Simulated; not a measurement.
# ErReSb2, revPBE: a self-consistent calculation at fixed positions

Program: an electronic-structure code (development build), plane waves with its own PAW datasets. The cell is a known structure type with other elements put in, at an estimated volume. It was generated, and needn't be a real material.

## Input

Lengths are in Å, energies in eV and positions fractional. Keys for the starting density, mixing and convergence are left out.

```yaml
crystal:
  lattice:
    - [4.332339, 0.0, 0.0]
    - [-2.166169, 3.751917, 0.0]
    - [0.0, 0.0, 5.495044]
  atoms:
    - { symbol: Er, position: [0.0, 0.0, 0.0] }
    - { symbol: Re, position: [0.0, 0.0, 0.5] }
    - { symbol: Sb, position: [0.33333, 0.66667, 0.2703] }
    - { symbol: Sb, position: [0.66667, 0.33333, 0.7297] }
kpoints:
  mp_grid: { grid: [5, 5, 4], shift: [0.0, 0.0, 0.0] }
magnetization:
  spin_polarized: false
scf:
  occupations: { method: methfessel_paxton, width: 0.0137 }
  lower_state_search: "off"
hamiltonian:
  pseudopotentials: { kind: paw }
  xc: revpbe
basis:
  ecutwfc: 420
```

## Result

- Free energy: -35952.1149 eV per cell, -8988.0287 eV per atom (its zero depends on the PAW datasets)
- Energy extrapolated to zero smearing: -35952.1148 eV per cell
- Valence electrons: 67
- k-points at the start of the run: 17
- Spin: not polarised

Electrons near each atom are the smooth valence density's integral over a sphere (radii in Å: Er 1.40, Re 1.40, Sb 1.40). The spheres may overlap, only waves up to 11 Å⁻¹ are summed, and the values aren't ionic charges.

| Atom | Electrons |
|---|---|
| Er 1 | 20.38 |
| Re 2 | 13.69 |
| Sb 3 | 13.31 |
| Sb 4 | 13.31 |

Long-wave Fourier components of the smooth valence density, as its integral over the cell times exp(-iG·r), in electrons:

| h k l | d, Å | Re | Im |
|---|---|---|---|
| 0 0 1 | 5.495 | 3.43 | 0.00 |
| 1 -1 0 | 3.752 | 16.2 | 0.00 |
| 0 1 0 | 3.752 | 16.2 | 0.00 |
| 1 0 0 | 3.752 | 16.2 | 0.00 |
| 0 1 1 | 3.099 | 23.1 | 0.00 |
| 0 1 -1 | 3.099 | -8.16 | 0.00 |
| 1 0 1 | 3.099 | -8.16 | 0.00 |
| 1 0 -1 | 3.099 | 23.1 | 0.00 |
| 1 -1 1 | 3.099 | 23.1 | 0.00 |
| 1 -1 -1 | 3.099 | -8.16 | 0.00 |
| 0 0 2 | 2.748 | 4.97 | 0.00 |
| 0 1 2 | 2.217 | 20.3 | 0.00 |
| 0 1 -2 | 2.217 | 25.9 | 0.00 |
| 1 0 2 | 2.217 | 25.9 | 0.00 |

This state isn't known to be the ground state.
